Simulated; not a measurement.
# Pt2Bi2O4H8, r2SCAN: a self-consistent calculation at fixed positions

Program: an electronic-structure code (development build), plane waves with its own PAW datasets. The cell is a stack of two films. It was generated, and needn't be a real material.

## Input

Lengths are in Å, energies in eV and positions fractional. Keys for the starting density, mixing and convergence are left out.

```yaml
crystal:
  lattice:
    - [5.033157, -0.119955, 0.120888]
    - [-0.106063, 4.69311, 0.042683]
    - [0.177499, 0.070879, 7.423126]
  atoms:
    - { symbol: Pt, position: [0.321029, 0.035363, 0.262901] }
    - { symbol: Pt, position: [0.821783, 0.025821, 0.266958] }
    - { symbol: Bi, position: [0.570238, 0.52849, 0.088727] }
    - { symbol: Bi, position: [0.067179, 0.524743, 0.431672] }
    - { symbol: O, position: [0.948133, 0.090564, 0.57568] }
    - { symbol: O, position: [0.938056, 0.598937, 0.792352] }
    - { symbol: O, position: [0.444319, 0.102625, 0.763227] }
    - { symbol: O, position: [0.443997, 0.609203, 0.547333] }
    - { symbol: H, position: [0.613216, 0.600307, 0.936509] }
    - { symbol: H, position: [0.94312, 0.441144, 0.722595] }
    - { symbol: H, position: [0.274937, 0.607207, 0.939723] }
    - { symbol: H, position: [0.936069, 0.766749, 0.721101] }
    - { symbol: H, position: [0.273077, 0.107275, 0.83953] }
    - { symbol: H, position: [0.439011, 0.433432, 0.619592] }
    - { symbol: H, position: [0.610758, 0.107427, 0.840229] }
    - { symbol: H, position: [0.437985, 0.77273, 0.625212] }
kpoints:
  mp_grid: { grid: [4, 4, 3], shift: [0.0, 0.0, 0.0] }
magnetization:
  spin_polarized: false
scf:
  occupations: { method: fermi_dirac, width: 0.0122 }
  lower_state_search: "off"
hamiltonian:
  pseudopotentials: { kind: paw }
  xc: r2scan
basis:
  ecutwfc: 500
```

## Result

- Free energy: -52284.0590 eV per cell, -3267.7537 eV per atom (its zero depends on the PAW datasets)
- Energy extrapolated to zero smearing: -52284.0573 eV per cell
- Valence electrons: 98
- k-points at the start of the run: 26
- Spin: not polarised

Electrons near each atom are the smooth valence density's integral over a sphere (radii in Å: Pt 1.40, Bi 1.40, O 0.95, H 0.66). The spheres may overlap, only waves up to 11 Å⁻¹ are summed, and the values aren't ionic charges.

| Atom | Electrons |
|---|---|
| Pt 1 | 17.11 |
| Pt 2 | 17.04 |
| Bi 3 | 13.45 |
| Bi 4 | 12.79 |
| O 5 | 5.51 |
| O 6 | 6.11 |
| O 7 | 5.91 |
| O 8 | 6.07 |
| H 9 | 1.30 |
| H 10 | 1.23 |
| H 11 | 0.59 |
| H 12 | 1.13 |
| H 13 | 0.93 |
| H 14 | 1.03 |
| H 15 | 0.88 |
| H 16 | 1.03 |

Long-wave Fourier components of the smooth valence density, as its integral over the cell times exp(-iG·r), in electrons:

| h k l | d, Å | Re | Im |
|---|---|---|---|
| 0 0 1 | 7.416 | -11.4 | -24.7 |
| 1 0 0 | 5.025 | -1.31 | -0.28 |
| 0 1 0 | 4.689 | 5.67 | -0.46 |
| 1 0 1 | 4.257 | -15.8 | 9.02 |
| 1 0 -1 | 4.069 | -15.9 | 6.31 |
| 0 1 1 | 4.000 | -6.40 | -15.8 |
| 0 1 -1 | 3.927 | 0.37 | 17.0 |
| 0 0 2 | 3.708 | -17.6 | 0.21 |
| 1 -1 0 | 3.511 | 1.20 | -0.42 |
| 1 1 0 | 3.350 | -0.69 | -0.22 |
| 1 -1 1 | 3.197 | 13.1 | -17.2 |
| 1 -1 -1 | 3.151 | 3.51 | -7.57 |
| 1 1 1 | 3.108 | 0.38 | -11.5 |
| 1 0 2 | 3.055 | 4.82 | 10.8 |

This state isn't known to be the ground state.
